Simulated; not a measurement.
# O4H8, a composed functional: a self-consistent calculation at fixed positions

Program: an electronic-structure code (development build), plane waves with its own PAW datasets. The cell is a crystal's, with a point defect. It was generated, and needn't be a real material.

## Input

Lengths are in Å, energies in eV and positions fractional. Keys for the starting density, mixing and convergence are left out.

```yaml
crystal:
  lattice:
    - [-0.07194, 4.826806, -0.011633]
    - [4.79645, -0.07194, 0.027806]
    - [2.341977, 2.385917, -3.491679]
  atoms:
    - { symbol: O, position: [0.311065, 0.105032, 0.819197] }
    - { symbol: H, position: [0.110335, 0.366466, 0.26105] }
    - { symbol: O, position: [0.641953, 0.912355, 0.220516] }
    - { symbol: O, position: [0.919457, 0.654663, 0.695533] }
    - { symbol: H, position: [0.618488, 0.206695, 0.605637] }
    - { symbol: H, position: [0.193115, 0.279463, 0.105988] }
    - { symbol: H, position: [0.281366, 0.199391, 0.608001] }
    - { symbol: H, position: [0.208025, 0.620019, 0.082929] }
    - { symbol: H, position: [0.386242, 0.804732, 0.381218] }
    - { symbol: O, position: [0.808435, 0.400528, 0.852869] }
    - { symbol: H, position: [0.729817, 0.809288, 0.383404] }
    - { symbol: H, position: [0.803276, 0.708382, 0.901366] }
kpoints:
  mp_grid: { grid: [5, 5, 5], shift: [0.0, 0.0, 0.0] }
magnetization:
  spin_polarized: false
scf:
  occupations: { method: fermi_dirac, width: 0.104 }
  lower_state_search: "off"
hamiltonian:
  pseudopotentials: { kind: paw }
  xc: { exchange: r2scan, correlation: pbesol }
basis:
  ecutwfc: 500
```

## Result

- Free energy: -2393.1213 eV per cell, -199.4268 eV per atom (its zero depends on the PAW datasets)
- Energy extrapolated to zero smearing: -2393.0851 eV per cell
- Valence electrons: 32
- k-points at the start of the run: 63
- Spin: not polarised

Electrons near each atom are the smooth valence density's integral over a sphere (radii in Å: O 0.95, H 0.66). The spheres may overlap, only waves up to 11 Å⁻¹ are summed, and the values aren't ionic charges.

| Atom | Electrons |
|---|---|
| O 1 | 5.77 |
| H 2 | 0.72 |
| O 3 | 5.95 |
| O 4 | 7.04 |
| H 5 | 0.61 |
| H 6 | 0.58 |
| H 7 | 1.00 |
| H 8 | 0.58 |
| H 9 | 0.94 |
| O 10 | 6.93 |
| H 11 | 0.96 |
| H 12 | 0.92 |

Long-wave Fourier components of the smooth valence density, as the integral over the cell of the density times exp(-iG·r), in electrons:

| h k l | d, Å | Re | Im |
|---|---|---|---|
| 1 0 1 | 3.981 | 0.56 | 6.42 |
| 0 1 0 | 3.977 | 1.26 | 0.55 |
| 1 0 0 | 3.964 | 0.98 | 5.12 |
| 0 1 1 | 3.934 | 4.17 | -9.32 |
| 0 0 1 | 3.500 | 4.09 | 6.56 |
| 1 -1 0 | 3.453 | -3.24 | -5.94 |
| 1 1 1 | 3.351 | 4.31 | -5.15 |
| 1 -1 1 | 2.472 | 12.5 | -1.75 |
| 1 -1 -1 | 2.444 | -14.9 | 0.63 |
| 1 1 0 | 2.426 | -10.7 | -2.02 |
| 1 1 2 | 2.415 | 15.3 | 1.69 |
| 2 0 1 | 2.413 | -15.8 | -1.27 |
| 0 2 1 | 2.397 | 10.0 | 0.59 |
| 0 1 -1 | 2.107 | -2.94 | 1.17 |

This state isn't known to be the ground state.
